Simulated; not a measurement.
# KF3, a composed functional: a self-consistent calculation at fixed positions

Program: an electronic-structure code (development build), plane waves with its own PAW datasets. The cell is a crystal's, with a point defect. It was generated, and needn't be a real material.

## Input

Lengths are in Å, energies in eV and positions fractional. Keys for the starting density, mixing and convergence are left out.

```yaml
crystal:
  lattice:
    - [4.097462, 0.002539, -0.000909]
    - [0.002539, 4.09639, 0.000139]
    - [-0.000909, 0.000139, 4.092041]
  atoms:
    - { symbol: K, position: [0.414696, 0.562458, 0.432978] }
    - { symbol: F, position: [0.511843, 0.973333, 0.06168] }
    - { symbol: F, position: [0.87797, 0.466055, 0.01426] }
    - { symbol: F, position: [0.091407, 0.995044, 0.437382] }
kpoints:
  mp_grid: { grid: [3, 3, 3], shift: [0, 0, 0] }
magnetization:
  spin_polarized: false
scf:
  occupations: { method: cold, width: 0.0266 }
hamiltonian:
  pseudopotentials: { kind: paw }
  xc:
    exchange: pbe
    correlation: pbe
    exx: { coeff: 0.488, omega: 0.335 }
basis:
  ecutwfc: 420
```

## Result

The hybrid ran on the mesh above. Its free energy and density were then corrected to a 5×5×5 mesh, by adding the change that a PBE run showed between the two meshes.

- Free energy: -3955.0613 eV per cell, -988.7653 eV per atom (its zero depends on the PAW datasets)
- Valence electrons: 30
- k-points at the start of the run: 14
- Spin: not polarised

Electrons near each atom are the smooth valence density's integral over a sphere (radii in Å: K 1.40, F 0.96). The spheres may overlap, only waves up to 11 Å⁻¹ are summed, and the values aren't ionic charges.

| Atom | Electrons |
|---|---|
| K 1 | 7.96 |
| F 2 | 6.40 |
| F 3 | 6.48 |
| F 4 | 6.49 |

Long-wave Fourier components of the smooth valence density, as its integral over the cell times exp(-iG·r), in electrons:

| h k l | d, Å | Re | Im |
|---|---|---|---|
| 1 0 0 | 4.098 | -1.93 | -1.87 |
| 0 1 0 | 4.096 | 0.20 | 2.32 |
| 0 0 1 | 4.092 | 0.28 | -7.82 |
| 1 1 0 | 2.899 | 1.26 | -6.96 |
| 1 0 -1 | 2.896 | 0.27 | 7.37 |
| 1 -1 0 | 2.895 | -2.38 | -0.67 |
| 0 1 1 | 2.895 | -0.06 | -3.83 |
| 0 1 -1 | 2.895 | -2.24 | -0.49 |
| 1 0 1 | 2.895 | -2.86 | 10.6 |
| 1 1 -1 | 2.366 | -12.7 | -1.32 |
| 1 1 1 | 2.365 | -15.0 | -3.65 |
| 1 -1 -1 | 2.364 | -14.2 | -1.44 |
| 1 -1 1 | 2.363 | -13.1 | -2.25 |
| 2 0 0 | 2.049 | 7.30 | 2.39 |

This state isn't known to be the ground state.
